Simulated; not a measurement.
# Ca2Sn2B4O12, PBE: a self-consistent calculation at fixed positions

Program: an electronic-structure code (development build), plane waves with its own PAW datasets. The cell is a slab in vacuum. It was generated, and needn't be a real material.

## Input

Lengths are in Å, energies in eV and positions fractional. Keys for the starting density, mixing and convergence are left out.

```yaml
crystal:
  lattice:
    - [4.973782, 0.0, 0.0]
    - [2.537904, 4.172442, 0.0]
    - [0.0, 0.0, 19.404429]
  atoms:
    - { symbol: Ca, position: [0.969741, 0.920184, 0.034141] }
    - { symbol: Ca, position: [0.643978, 0.525758, 0.306343] }
    - { symbol: Sn, position: [0.306823, 0.224185, 0.171601] }
    - { symbol: Sn, position: [0.022194, 0.833102, 0.44378] }
    - { symbol: B, position: [0.97607, 0.866629, 0.233311] }
    - { symbol: B, position: [0.703143, 0.498777, 0.507874] }
    - { symbol: B, position: [0.622399, 0.57659, 0.115053] }
    - { symbol: B, position: [0.317899, 0.196255, 0.393049] }
    - { symbol: O, position: [0.254113, 0.617903, 0.236959] }
    - { symbol: O, position: [0.942541, 0.203307, 0.518249] }
    - { symbol: O, position: [0.037491, 0.129654, 0.23948] }
    - { symbol: O, position: [0.704856, 0.773896, 0.507416] }
    - { symbol: O, position: [0.689772, 0.902707, 0.238037] }
    - { symbol: O, position: [0.394387, 0.522808, 0.513292] }
    - { symbol: O, position: [0.360468, 0.907489, 0.111568] }
    - { symbol: O, position: [0.054885, 0.514084, 0.38791] }
    - { symbol: O, position: [0.623223, 0.328688, 0.116014] }
    - { symbol: O, position: [0.286779, 0.933578, 0.388007] }
    - { symbol: O, position: [0.963967, 0.551996, 0.11731] }
    - { symbol: O, position: [0.651979, 0.17597, 0.390087] }
kpoints:
  mp_grid: { grid: [4, 4, 1], shift: [0.5, 0.0, 0.0] }
magnetization:
  spin_polarized: false
scf:
  occupations: { method: fermi_dirac }
  lower_state_search: "off"
hamiltonian:
  pseudopotentials: { kind: paw }
  xc: pbe
basis:
  ecutwfc: 420
```

## Result

- Free energy: -23122.8262 eV per cell, -1156.1413 eV per atom (its zero depends on the PAW datasets)
- Energy extrapolated to zero smearing: -23122.7477 eV per cell
- Valence electrons: 132
- k-points at the start of the run: 8
- Spin: not polarised

Electrons near each atom are the smooth valence density's integral over a sphere (radii in Å: Ca 1.40, Sn 1.40, B 1.15, O 0.95). The spheres may overlap, only waves up to 11 Å⁻¹ are summed, and the values aren't ionic charges.

| Atom | Electrons |
|---|---|
| Ca 1 | 8.31 |
| Ca 2 | 8.58 |
| Sn 3 | 12.91 |
| Sn 4 | 12.98 |
| B 5 | 5.57 |
| B 6 | 5.29 |
| B 7 | 5.09 |
| B 8 | 4.40 |
| O 9 | 5.98 |
| O 10 | 5.79 |
| O 11 | 5.83 |
| O 12 | 5.80 |
| O 13 | 5.90 |
| O 14 | 5.65 |
| O 15 | 5.93 |
| O 16 | 5.96 |
| O 17 | 6.04 |
| O 18 | 5.94 |
| O 19 | 5.78 |
| O 20 | 5.75 |

Long-wave Fourier components of the smooth valence density, as its integral over the cell times exp(-iG·r), in electrons:

| h k l | d, Å | Re | Im |
|---|---|---|---|
| 0 0 1 | 19.404 | -19.9 | -74.3 |
| 0 0 2 | 9.702 | 10.1 | -6.82 |
| 0 0 3 | 6.468 | -28.4 | -19.6 |
| 0 0 4 | 4.851 | 3.30 | 9.06 |
| 1 1 0 | 4.295 | 7.68 | 4.79 |
| 1 0 0 | 4.249 | 9.24 | -2.10 |
| 1 1 1 | 4.194 | -5.49 | 1.05 |
| 1 1 -1 | 4.194 | -8.59 | -2.93 |
| 0 1 0 | 4.172 | 4.15 | 5.14 |
| 1 0 1 | 4.151 | -9.71 | -5.03 |
| 1 0 -1 | 4.151 | 2.40 | -4.20 |
| 0 1 1 | 4.079 | 2.44 | -8.66 |
| 0 1 -1 | 4.079 | 5.44 | -5.10 |
| 1 1 2 | 3.928 | 7.57 | 13.4 |

This state isn't known to be the ground state.
